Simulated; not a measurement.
# Eu2Hg4, PBE: a self-consistent calculation at fixed positions

Program: an electronic-structure code (development build), plane waves with its own PAW datasets. The cell is strained, with displaced atoms. It was generated, and needn't be a real material.

## Input

Lengths are in Å, energies in eV and positions fractional. Keys for the starting density, mixing and convergence are left out.

```yaml
crystal:
  lattice:
    - [5.022727, 0.032517, -0.045299]
    - [-2.516972, 4.400708, 3.77976]
    - [2.449433, -4.392476, 3.724897]
  atoms:
    - { symbol: Eu, position: [0.925094, 0.953572, 0.092202] }
    - { symbol: Eu, position: [0.953763, 0.488898, 0.426022] }
    - { symbol: Hg, position: [0.359944, 0.110577, 0.395632] }
    - { symbol: Hg, position: [0.328853, 0.586753, 0.968307] }
    - { symbol: Hg, position: [0.641089, 0.445671, 0.08854] }
    - { symbol: Hg, position: [0.628537, 0.84947, 0.566005] }
kpoints:
  mp_grid: { grid: [4, 3, 3], shift: [0.5, 0.5, 0.5] }
magnetization:
  spin_polarized: false
scf:
  occupations: { method: fermi_dirac }
  lower_state_search: "off"
hamiltonian:
  pseudopotentials: { kind: paw }
  xc: pbe
basis:
  ecutwfc: 420
```

## Result

- Free energy: -72774.4424 eV per cell, -12129.0737 eV per atom (its zero depends on the PAW datasets)
- Energy extrapolated to zero smearing: -72773.5635 eV per cell
- Valence electrons: 114
- k-points at the start of the run: 18
- Spin: not polarised

Electrons near each atom are the smooth valence density's integral over a sphere (radii in Å: Eu 1.40, Hg 1.40). The spheres may overlap, only waves up to 11 Å⁻¹ are summed, and the values aren't ionic charges.

| Atom | Electrons |
|---|---|
| Eu 1 | 14.79 |
| Eu 2 | 14.80 |
| Hg 3 | 18.65 |
| Hg 4 | 18.77 |
| Hg 5 | 18.80 |
| Hg 6 | 18.63 |

Long-wave Fourier components of the smooth valence density, as its integral over the cell times exp(-iG·r), in electrons:

| h k l | d, Å | Re | Im |
|---|---|---|---|
| 0 1 0 | 5.723 | -8.27 | 9.23 |
| 0 0 1 | 5.710 | 1.28 | -23.4 |
| 0 1 -1 | 4.413 | -8.81 | 3.09 |
| 1 0 0 | 4.389 | -15.4 | 6.92 |
| 1 -1 1 | 4.341 | -4.74 | 2.34 |
| 1 -1 0 | 4.209 | 7.41 | 0.16 |
| 1 0 1 | 4.139 | 2.62 | -8.25 |
| 0 1 1 | 3.752 | -34.6 | 3.85 |
| 1 0 -1 | 3.060 | -0.81 | 2.54 |
| 1 1 0 | 3.037 | -5.36 | -0.91 |
| 1 -2 1 | 3.031 | -9.75 | -7.62 |
| 1 -1 2 | 3.001 | 10.1 | -11.1 |
| 1 -1 -1 | 2.873 | 36.8 | 6.36 |
| 1 -2 0 | 2.862 | 43.5 | -1.68 |

This state isn't known to be the ground state.
